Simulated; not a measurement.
# Rb2Cl6Re, r2SCAN: a self-consistent calculation at fixed positions

Program: an electronic-structure code (development build), plane waves with its own PAW datasets. The cell is a known structure type with other elements put in, then strained and with its atoms displaced. It was generated, and needn't be a real material.

## Input

Lengths are in Å, energies in eV and positions fractional. Keys for the starting density, mixing and convergence are left out.

```yaml
crystal:
  lattice:
    - [0.120424, 5.074733, 4.934977]
    - [4.951294, -0.141276, 5.196677]
    - [4.872472, 5.25761, -0.062453]
  atoms:
    - { symbol: Rb, position: [0.233617, 0.268886, 0.25729] }
    - { symbol: Rb, position: [0.720802, 0.729471, 0.834907] }
    - { symbol: Cl, position: [0.765049, 0.2525, 0.244708] }
    - { symbol: Cl, position: [0.200532, 0.783378, 0.252554] }
    - { symbol: Cl, position: [0.215246, 0.80861, 0.773852] }
    - { symbol: Cl, position: [0.744574, 0.237201, 0.810354] }
    - { symbol: Cl, position: [0.223884, 0.23002, 0.787126] }
    - { symbol: Cl, position: [0.749005, 0.745417, 0.25775] }
    - { symbol: Re, position: [0.010768, 0.019696, 0.99158] }
kpoints:
  mp_grid: { grid: [3, 3, 3], shift: [0.0, 0.0, 0.5] }
magnetization:
  spin_polarized: false
scf:
  occupations: { method: fermi_dirac }
  lower_state_search: "off"
hamiltonian:
  pseudopotentials: { kind: paw }
  xc: r2scan
basis:
  ecutwfc: 500
```

## Result

- Free energy: -23949.8977 eV per cell, -2661.0997 eV per atom (its zero depends on the PAW datasets)
- Energy extrapolated to zero smearing: -23949.7232 eV per cell
- Valence electrons: 75
- k-points at the start of the run: 14
- Spin: not polarised

Electrons near each atom are the smooth valence density's integral over a sphere (radii in Å: Rb 1.40, Cl 1.28, Re 1.40). The spheres may overlap, only waves up to 11 Å⁻¹ are summed, and the values aren't ionic charges.

| Atom | Electrons |
|---|---|
| Rb 1 | 7.44 |
| Rb 2 | 7.45 |
| Cl 3 | 6.28 |
| Cl 4 | 6.26 |
| Cl 5 | 6.47 |
| Cl 6 | 6.28 |
| Cl 7 | 6.40 |
| Cl 8 | 6.20 |
| Re 9 | 13.98 |

Long-wave Fourier components of the smooth valence density, as its integral over the cell times exp(-iG·r), in electrons:

| h k l | d, Å | Re | Im |
|---|---|---|---|
| 0 1 0 | 6.015 | 15.0 | -1.95 |
| 0 0 1 | 5.885 | 19.9 | -1.18 |
| 1 1 1 | 5.812 | 14.9 | -1.94 |
| 1 0 0 | 5.621 | 15.9 | -0.21 |
| 1 0 1 | 5.229 | 10.8 | 1.39 |
| 1 1 0 | 5.086 | 9.90 | -6.21 |
| 0 1 1 | 4.849 | 10.6 | 1.83 |
| 0 1 -1 | 3.766 | 10.7 | -3.20 |
| 1 2 1 | 3.583 | 11.4 | -2.98 |
| 1 1 2 | 3.573 | 10.8 | -1.44 |
| 1 -1 0 | 3.538 | 12.0 | -2.02 |
| 2 1 1 | 3.536 | 11.0 | -4.60 |
| 1 0 -1 | 3.441 | 9.40 | 2.92 |
| 1 -1 1 | 3.181 | 10.2 | 0.66 |

This state isn't known to be the ground state.
